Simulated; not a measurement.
# Na2Pb6, PBE: a self-consistent calculation at fixed positions

Program: an electronic-structure code (development build), plane waves with its own PAW datasets. The cell is a slab in vacuum. It was generated, and needn't be a real material.

## Input

Lengths are in Å, energies in eV and positions fractional. Keys for the starting density, mixing and convergence are left out.

```yaml
crystal:
  lattice:
    - [4.990807, 0.0, 0.0]
    - [-0.034353, 4.818891, 0.0]
    - [0.0, 0.0, 24.38405767]
  atoms:
    - { symbol: Na, position: [0.030706, 0.004463, 0.34969869] }
    - { symbol: Na, position: [0.025224, 0.001908, 0.54739436] }
    - { symbol: Pb, position: [0.516419, 0.020669, 0.4473216] }
    - { symbol: Pb, position: [0.552523, 0.013403, 0.64893574] }
    - { symbol: Pb, position: [0.510395, 0.481235, 0.34858842] }
    - { symbol: Pb, position: [0.518332, 0.492222, 0.54660621] }
    - { symbol: Pb, position: [0.027533, 0.485445, 0.44416714] }
    - { symbol: Pb, position: [0.038787, 0.540921, 0.65141159] }
kpoints:
  mp_grid: { grid: [4, 4, 1], shift: [0.5, 0.5, 0.0] }
magnetization:
  spin_polarized: false
scf:
  occupations: { method: fermi_dirac }
  lower_state_search: "off"
hamiltonian:
  pseudopotentials: { kind: paw }
  xc: pbe
efield:
  axis: 3
  dipole_correction: true
  amplitude: 0.224
basis:
  ecutwfc: 420
```

## Result

- Free energy: -74411.0620 eV per cell, -9301.3828 eV per atom (its zero depends on the PAW datasets)
- Energy extrapolated to zero smearing: -74410.9846 eV per cell
- Valence electrons: 102
- k-points at the start of the run: 8
- Spin: not polarised

Electrons near each atom are the smooth valence density's integral over a sphere (radii in Å: Na 1.40, Pb 1.40). The spheres may overlap, only waves up to 11 Å⁻¹ are summed, and the values aren't ionic charges.

| Atom | Electrons |
|---|---|
| Na 1 | 8.24 |
| Na 2 | 8.27 |
| Pb 3 | 11.99 |
| Pb 4 | 11.92 |
| Pb 5 | 11.97 |
| Pb 6 | 11.98 |
| Pb 7 | 11.99 |
| Pb 8 | 11.91 |

Long-wave Fourier components of the smooth valence density, as the integral over the cell of the density times exp(-iG·r), in electrons:

| h k l | d, Å | Re | Im |
|---|---|---|---|
| 0 0 1 | 24.384 | -77.4 | 1.22 |
| 0 0 2 | 12.192 | 23.8 | 0.15 |
| 0 0 3 | 8.128 | 17.7 | -3.70 |
| 0 0 4 | 6.096 | -22.4 | 6.37 |
| 1 0 0 | 4.991 | -6.13 | -0.61 |
| 1 0 1 | 4.889 | 3.20 | 2.54 |
| 1 0 -1 | 4.889 | 6.36 | -1.37 |
| 0 0 5 | 4.877 | 0.58 | -5.68 |
| 0 1 0 | 4.819 | -5.57 | -2.62 |
| 0 1 1 | 4.728 | 0.74 | 4.59 |
| 0 1 -1 | 4.728 | 7.23 | 0.59 |
| 1 0 2 | 4.619 | 0.11 | -1.61 |
| 1 0 -2 | 4.619 | -4.04 | 0.66 |
| 0 1 2 | 4.481 | 3.26 | -4.18 |

This state isn't known to be the ground state.
